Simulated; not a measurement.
# LuSe, HSE06: a self-consistent calculation at fixed positions

Program: an electronic-structure code (development build), plane waves with its own PAW datasets. The cell is a known structure type with other elements put in, at an estimated volume. It was generated, and needn't be a real material.

## Input

Lengths are in Å, energies in eV and positions fractional. Keys for the starting density, mixing and convergence are left out.

```yaml
crystal:
  lattice:
    - [0.0, 2.757299, 2.757299]
    - [2.757299, 0.0, 2.757299]
    - [2.757299, 2.757299, 0.0]
  atoms:
    - { symbol: Lu, position: [0.0, 0.0, 0.0] }
    - { symbol: Se, position: [0.5, 0.5, 0.5] }
kpoints:
  mp_grid: { grid: [3, 3, 3], shift: [0, 0, 0] }
magnetization:
  spin_polarized: false
scf:
  occupations: { method: fermi_dirac }
hamiltonian:
  pseudopotentials: { kind: paw }
  xc: hse06
basis:
  ecutwfc: 420
```

## Result

The hybrid ran on the mesh above. Its free energy and density were then corrected to a 6×6×6 mesh, by adding the change that a PBE run showed between the two meshes.

- Free energy: -20206.0518 eV per cell, -10103.0259 eV per atom (its zero depends on the PAW datasets)
- Valence electrons: 41
- k-points at the start of the run: 4
- Spin: not polarised

Electrons near each atom are the smooth valence density's integral over a sphere (radii in Å: Lu 1.40, Se 1.40). The spheres may overlap, only waves up to 11 Å⁻¹ are summed, and the values aren't ionic charges.

| Atom | Electrons |
|---|---|
| Lu 1 | 22.98 |
| Se 2 | 15.37 |

Long-wave Fourier components of the smooth valence density, as its integral over the cell times exp(-iG·r), in electrons:

| h k l | d, Å | Re | Im |
|---|---|---|---|
| 0 0 1 | 3.184 | 6.43 | 0.00 |
| 0 1 0 | 3.184 | 6.43 | 0.00 |
| 1 0 0 | 3.184 | 6.43 | 0.00 |
| 1 1 1 | 3.184 | 6.43 | 0.00 |
| 0 1 1 | 2.757 | 26.6 | 0.00 |
| 1 0 1 | 2.757 | 26.6 | 0.00 |
| 1 1 0 | 2.757 | 26.6 | 0.00 |
| 0 1 -1 | 1.950 | 19.8 | 0.00 |
| 1 0 -1 | 1.950 | 19.8 | 0.00 |
| 1 1 2 | 1.950 | 19.8 | 0.00 |
| 1 2 1 | 1.950 | 19.8 | 0.00 |
| 1 -1 0 | 1.950 | 19.8 | 0.00 |
| 2 1 1 | 1.950 | 19.8 | 0.00 |
| 0 1 2 | 1.663 | 3.76 | 0.00 |

This state isn't known to be the ground state.
